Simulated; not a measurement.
# Er2Te2, PBE +U: a self-consistent calculation at fixed positions

Program: an electronic-structure code (development build), plane waves with its own PAW datasets. The cell matches entry 9008630 of the Crystallography Open Database, at 1.001 times its volume per atom.

## Input

Lengths are in Å, energies in eV and positions fractional. Keys for the starting density, mixing and convergence are left out.

```yaml
crystal:
  lattice:
    - [0.0, 6.06511517, 6.06511517]
    - [3.03255759, 0.0, 3.03255759]
    - [3.03255759, 3.03255759, 0.0]
  atoms:
    - { symbol: Er, position: [0.0, 0.0, 0.0], spin: 2.1 }
    - { symbol: Er, position: [0.5, 0.0, 0.0], spin: -2.1 }
    - { symbol: Te, position: [0.25, 0.5, 0.5] }
    - { symbol: Te, position: [0.75, 0.5, 0.5] }
  symmetry: { detect: false, time_reversal: true }
kpoints:
  mp_grid: { grid: [3, 5, 5], shift: [0.0, 0.0, 0.0] }
magnetization:
  spin_polarized: true
scf:
  occupations: { method: fermi_dirac }
hamiltonian:
  pseudopotentials: { kind: paw }
  xc: pbe
  hubbard:
    projectors: all-electron-ortho-atomic
    sites: [{ species: Er, l: f, u: 5.85, j: 0.45 }]
basis:
  ecutwfc: 420
```

## Result

- Free energy: -38139.4209 eV per cell, -9534.8552 eV per atom (its zero depends on the PAW datasets)
- Energy extrapolated to zero smearing: -38139.3729 eV per cell
- Valence electrons: 76
- k-points at the start of the run: 38
- Spin: collinear
- Total spin moment of the cell: about -0.5 μB

Electrons near each atom are the smooth valence density's integral over a sphere (radii in Å: Er 1.40, Te 1.40). The spheres may overlap, only waves up to 11 Å⁻¹ are summed, and the values aren't ionic charges. The spin moments are the program's own, from other spheres that don't overlap.

| Atom | Electrons | Spin moment, μB |
|---|---|---|
| Er 1 | 20.14 | 2.05 |
| Er 2 | 19.98 | -2.49 |
| Te 3 | 14.35 | 0.00 |
| Te 4 | 14.35 | 0.00 |

Long-wave Fourier components of the smooth valence density, as its integral over the cell times exp(-iG·r), in electrons:

| h k l | d, Å | Re | Im |
|---|---|---|---|
| 1 0 0 | 7.003 | 0.06 | 0.00 |
| 1 1 1 | 3.657 | 0.14 | 0.00 |
| 1 0 1 | 3.657 | 0.13 | 0.00 |
| 1 1 0 | 3.657 | 0.14 | 0.00 |
| 0 0 1 | 3.502 | 10.5 | 0.00 |
| 0 1 0 | 3.502 | 10.5 | 0.00 |
| 2 1 1 | 3.502 | 10.5 | 0.00 |
| 2 0 0 | 3.502 | 10.5 | 0.00 |
| 0 1 1 | 3.033 | 48.4 | 0.00 |
| 2 0 1 | 3.033 | 48.4 | 0.00 |
| 2 1 0 | 3.033 | 48.4 | 0.00 |
| 1 -1 0 | 2.783 | 0.14 | 0.00 |
| 1 0 -1 | 2.783 | 0.15 | 0.00 |
| 3 1 1 | 2.783 | 0.14 | 0.00 |

This state isn't known to be the ground state. An open f shell has many self-consistent states, and a run often ends in a higher one.
